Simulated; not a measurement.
# C8Na8W, PBE: a self-consistent calculation at fixed positions

Program: an electronic-structure code (development build), plane waves with its own PAW datasets. The cell is a crystal's, with a point defect. It was generated, and needn't be a real material.

## Input

Lengths are in Å, energies in eV and positions fractional. Keys for the starting density, mixing and convergence are left out.

```yaml
crystal:
  lattice:
    - [0.001085, 6.923622, -0.003974]
    - [6.928849, 0.001085, 0.002264]
    - [3.462839, 3.466088, -6.506739]
  atoms:
    - { symbol: C, position: [0.444582, 0.211028, 0.745946] }
    - { symbol: C, position: [0.182469, 0.322437, 0.245724] }
    - { symbol: C, position: [0.303695, 0.062396, 0.772567] }
    - { symbol: C, position: [0.042246, 0.442247, 0.255803] }
    - { symbol: C, position: [0.569883, 0.816592, 0.258542] }
    - { symbol: C, position: [0.809013, 0.685249, 0.747421] }
    - { symbol: C, position: [0.70296, 0.94167, 0.230287] }
    - { symbol: C, position: [0.932759, 0.544537, 0.755405] }
    - { symbol: Na, position: [0.239969, 0.442768, 0.503135] }
    - { symbol: Na, position: [0.441763, 0.766453, 0.996638] }
    - { symbol: Na, position: [0.752645, 0.05404, 0.498096] }
    - { symbol: Na, position: [0.059648, 0.23191, 0.004988] }
    - { symbol: Na, position: [0.716372, 0.563796, 0.525513] }
    - { symbol: Na, position: [0.542648, 0.241208, 0.002645] }
    - { symbol: Na, position: [0.252975, 0.949707, 0.49433] }
    - { symbol: Na, position: [0.955182, 0.749956, 0.992361] }
    - { symbol: W, position: [0.101407, 0.864865, 0.23335] }
kpoints:
  mp_grid: { grid: [3, 3, 3], shift: [0.0, 0.0, 0.0] }
magnetization:
  spin_polarized: false
scf:
  occupations: { method: fermi_dirac }
  lower_state_search: "off"
hamiltonian:
  pseudopotentials: { kind: paw }
  xc: pbe
basis:
  ecutwfc: 420
```

## Result

- Free energy: -24268.9163 eV per cell, -1427.5833 eV per atom (its zero depends on the PAW datasets)
- Energy extrapolated to zero smearing: -24268.7741 eV per cell
- Valence electrons: 118
- k-points at the start of the run: 14
- Spin: not polarised

Electrons near each atom are the smooth valence density's integral over a sphere (radii in Å: C 1.06, Na 1.40, W 1.40). The spheres may overlap, only waves up to 11 Å⁻¹ are summed, and the values aren't ionic charges.

| Atom | Electrons |
|---|---|
| C 1 | 4.07 |
| C 2 | 4.09 |
| C 3 | 4.06 |
| C 4 | 4.08 |
| C 5 | 4.45 |
| C 6 | 4.06 |
| C 7 | 4.47 |
| C 8 | 4.05 |
| Na 9 | 8.28 |
| Na 10 | 8.39 |
| Na 11 | 8.27 |
| Na 12 | 8.47 |
| Na 13 | 8.41 |
| Na 14 | 8.30 |
| Na 15 | 8.28 |
| Na 16 | 8.33 |
| W 17 | 12.14 |

Long-wave Fourier components of the smooth valence density, as its integral over the cell times exp(-iG·r), in electrons:

| h k l | d, Å | Re | Im |
|---|---|---|---|
| 0 0 1 | 6.506 | 2.10 | -10.9 |
| 0 1 0 | 6.117 | 9.53 | 8.58 |
| 1 0 1 | 6.115 | -5.91 | -12.4 |
| 0 1 1 | 6.114 | 11.6 | -9.50 |
| 1 0 0 | 6.109 | 9.00 | -7.74 |
| 1 1 1 | 4.898 | 3.17 | -9.60 |
| 1 -1 0 | 4.897 | 2.60 | -10.7 |
| 1 -1 1 | 3.915 | 10.0 | -2.77 |
| 1 1 2 | 3.914 | 10.4 | -3.67 |
| 1 1 0 | 3.913 | -10.6 | 1.27 |
| 1 -1 -1 | 3.910 | -13.3 | -3.82 |
| 1 0 2 | 3.678 | -6.49 | 1.86 |
| 0 1 -1 | 3.678 | -3.17 | 8.45 |
| 0 1 2 | 3.675 | -2.02 | -4.64 |

This state isn't known to be the ground state.
